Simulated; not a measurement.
# O8Mg2Na4Ge2, a composed functional: a self-consistent calculation at fixed positions

Program: an electronic-structure code (development build), plane waves with its own PAW datasets. The cell is a known structure type with other elements put in, then strained and with its atoms displaced. It was generated, and needn't be a real material.

## Input

Lengths are in Å, energies in eV and positions fractional. Keys for the starting density, mixing and convergence are left out.

```yaml
crystal:
  lattice:
    - [6.764891, -0.078001, 0.168589]
    - [-0.060978, 5.458077, 0.059749]
    - [0.129064, 0.057278, 5.328197]
  atoms:
    - { symbol: O, position: [0.710901, 0.591772, 0.423618] }
    - { symbol: O, position: [0.220797, 0.399639, 0.926114] }
    - { symbol: O, position: [0.285342, 0.712547, 0.321114] }
    - { symbol: O, position: [0.772902, 0.284285, 0.815124] }
    - { symbol: Mg, position: [0.011612, 0.188857, 0.995011] }
    - { symbol: Mg, position: [0.496117, 0.813433, 0.505975] }
    - { symbol: O, position: [0.936186, 0.216197, 0.352911] }
    - { symbol: O, position: [0.439176, 0.786807, 0.868426] }
    - { symbol: O, position: [0.559903, 0.158229, 0.429927] }
    - { symbol: O, position: [0.060934, 0.848802, 0.929333] }
    - { symbol: Na, position: [0.492942, 0.186538, 0.987734] }
    - { symbol: Na, position: [0.991472, 0.818005, 0.489303] }
    - { symbol: Na, position: [0.74734, 0.670104, 0.976447] }
    - { symbol: Na, position: [0.255772, 0.336904, 0.484814] }
    - { symbol: Ge, position: [0.240943, 0.692164, 0.008067] }
    - { symbol: Ge, position: [0.747973, 0.302746, 0.50061] }
kpoints:
  mp_grid: { grid: [3, 4, 4], shift: [0.0, 0.0, 0.0] }
magnetization:
  spin_polarized: false
scf:
  occupations: { method: fermi_dirac, width: 0.0806 }
  lower_state_search: "off"
hamiltonian:
  pseudopotentials: { kind: paw }
  xc:
    exchange: { pbe: { weight: 1.0, kappa: 1.17, mu: 0.2459 } }
    correlation: lyp
basis:
  ecutwfc: 420
```

## Result

- Free energy: -23034.3204 eV per cell, -1439.6450 eV per atom (its zero depends on the PAW datasets)
- Energy extrapolated to zero smearing: -23034.3204 eV per cell
- Valence electrons: 132
- k-points at the start of the run: 26
- Spin: not polarised

Electrons near each atom are the smooth valence density's integral over a sphere (radii in Å: O 0.95, Mg 1.40, Na 1.40, Ge 1.40). The spheres may overlap, only waves up to 11 Å⁻¹ are summed, and the values aren't ionic charges.

| Atom | Electrons |
|---|---|
| O 1 | 5.92 |
| O 2 | 5.93 |
| O 3 | 5.89 |
| O 4 | 5.88 |
| Mg 5 | 10.18 |
| Mg 6 | 10.13 |
| O 7 | 6.02 |
| O 8 | 6.01 |
| O 9 | 6.03 |
| O 10 | 5.99 |
| Na 11 | 8.56 |
| Na 12 | 8.49 |
| Na 13 | 8.44 |
| Na 14 | 8.47 |
| Ge 15 | 16.99 |
| Ge 16 | 17.38 |

Long-wave Fourier components of the smooth valence density, as the integral over the cell of the density times exp(-iG·r), in electrons:

| h k l | d, Å | Re | Im |
|---|---|---|---|
| 1 0 0 | 6.758 | -0.82 | -0.66 |
| 0 1 0 | 5.456 | -6.18 | -0.54 |
| 0 0 1 | 5.322 | 0.18 | 0.18 |
| 1 -1 0 | 4.295 | -18.0 | 5.26 |
| 1 0 1 | 4.285 | 5.30 | -21.4 |
| 1 1 0 | 4.197 | 19.0 | -4.78 |
| 1 0 -1 | 4.084 | 9.81 | -17.6 |
| 0 1 1 | 3.853 | 0.62 | 10.1 |
| 0 1 -1 | 3.768 | -0.20 | 8.91 |
| 2 0 0 | 3.379 | -9.14 | -0.88 |
| 1 1 1 | 3.376 | 1.08 | 1.41 |
| 1 -1 1 | 3.365 | 3.72 | 3.24 |
| 1 -1 -1 | 3.320 | 1.49 | 3.33 |
| 1 1 -1 | 3.221 | -0.60 | 4.89 |

This state isn't known to be the ground state.
